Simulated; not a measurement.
# CrAsO4, HSE06: a self-consistent calculation at fixed positions

Program: an electronic-structure code (development build), plane waves with its own PAW datasets. The cell is a known structure type with other elements put in, at an estimated volume. It was generated, and needn't be a real material.

## Input

Lengths are in Å, energies in eV and positions fractional. Keys for the starting density, mixing and convergence are left out.

```yaml
crystal:
  lattice:
    - [-2.46127811, 2.46127811, 3.33528328]
    - [2.46127811, -2.46127811, 3.33528328]
    - [2.46127811, 2.46127811, -3.33528328]
  atoms:
    - { symbol: Cr, position: [0.0, 0.0, 0.0], spin: 3.0 }
    - { symbol: As, position: [0.25, 0.75, 0.5], spin: 0.0 }
    - { symbol: O, position: [0.389, 0.35, 0.503], spin: 0.0 }
    - { symbol: O, position: [0.65, 0.153, 0.039], spin: 0.0 }
    - { symbol: O, position: [0.847, 0.886, 0.497], spin: 0.0 }
    - { symbol: O, position: [0.114, 0.611, 0.961], spin: 0.0 }
kpoints:
  mp_grid: { grid: [5, 5, 5], shift: [0, 0, 0] }
magnetization:
  spin_polarized: true
scf:
  occupations: { method: fermi_dirac }
hamiltonian:
  pseudopotentials: { kind: paw }
  xc: hse06
basis:
  ecutwfc: 420
```

## Result

- Free energy: -10495.7823 eV per cell, -1749.2970 eV per atom (its zero depends on the PAW datasets)
- Energy extrapolated to zero smearing: -10495.7821 eV per cell
- Valence electrons: 53
- k-points at the start of the run: 21
- Spin: collinear
- Total spin moment of the cell: about 1.0 μB

Electrons near each atom are the smooth valence density's integral over a sphere (radii in Å: Cr 1.40, As 1.40, O 0.95). The spheres may overlap, only waves up to 11 Å⁻¹ are summed, and the values aren't ionic charges. The spin moments are the program's own, from other spheres that don't overlap.

| Atom | Electrons | Spin moment, μB |
|---|---|---|
| Cr 1 | 13.79 | 1.96 |
| As 2 | 13.87 | -0.04 |
| O 3 | 5.52 | -0.33 |
| O 4 | 5.52 | -0.33 |
| O 5 | 5.52 | -0.33 |
| O 6 | 5.52 | -0.33 |

Long-wave Fourier components of the smooth valence density, as its integral over the cell times exp(-iG·r), in electrons:

| h k l | d, Å | Re | Im |
|---|---|---|---|
| 0 1 0 | 3.961 | 10.4 | 9.58 |
| 0 1 -1 | 3.961 | 10.4 | -9.58 |
| 1 0 0 | 3.961 | 10.4 | -9.58 |
| 1 0 -1 | 3.961 | 10.4 | 9.58 |
| 0 0 1 | 3.481 | -0.99 | 0.00 |
| 1 -1 0 | 3.481 | -0.99 | 0.00 |
| 1 1 -1 | 3.335 | 0.99 | 0.00 |
| 1 -1 1 | 2.461 | 1.80 | 0.00 |
| 1 -1 -1 | 2.461 | 1.80 | 0.00 |
| 0 2 -1 | 2.408 | 16.3 | -14.6 |
| 1 1 0 | 2.408 | 16.3 | 14.6 |
| 1 1 -2 | 2.408 | 16.3 | 14.6 |
| 2 0 -1 | 2.408 | 16.3 | -14.6 |
| 0 1 1 | 2.091 | 4.83 | -8.52 |

This state isn't known to be the ground state. A hybrid can settle in a wrong state on a partly filled d or f shell, so these values are doubtful.
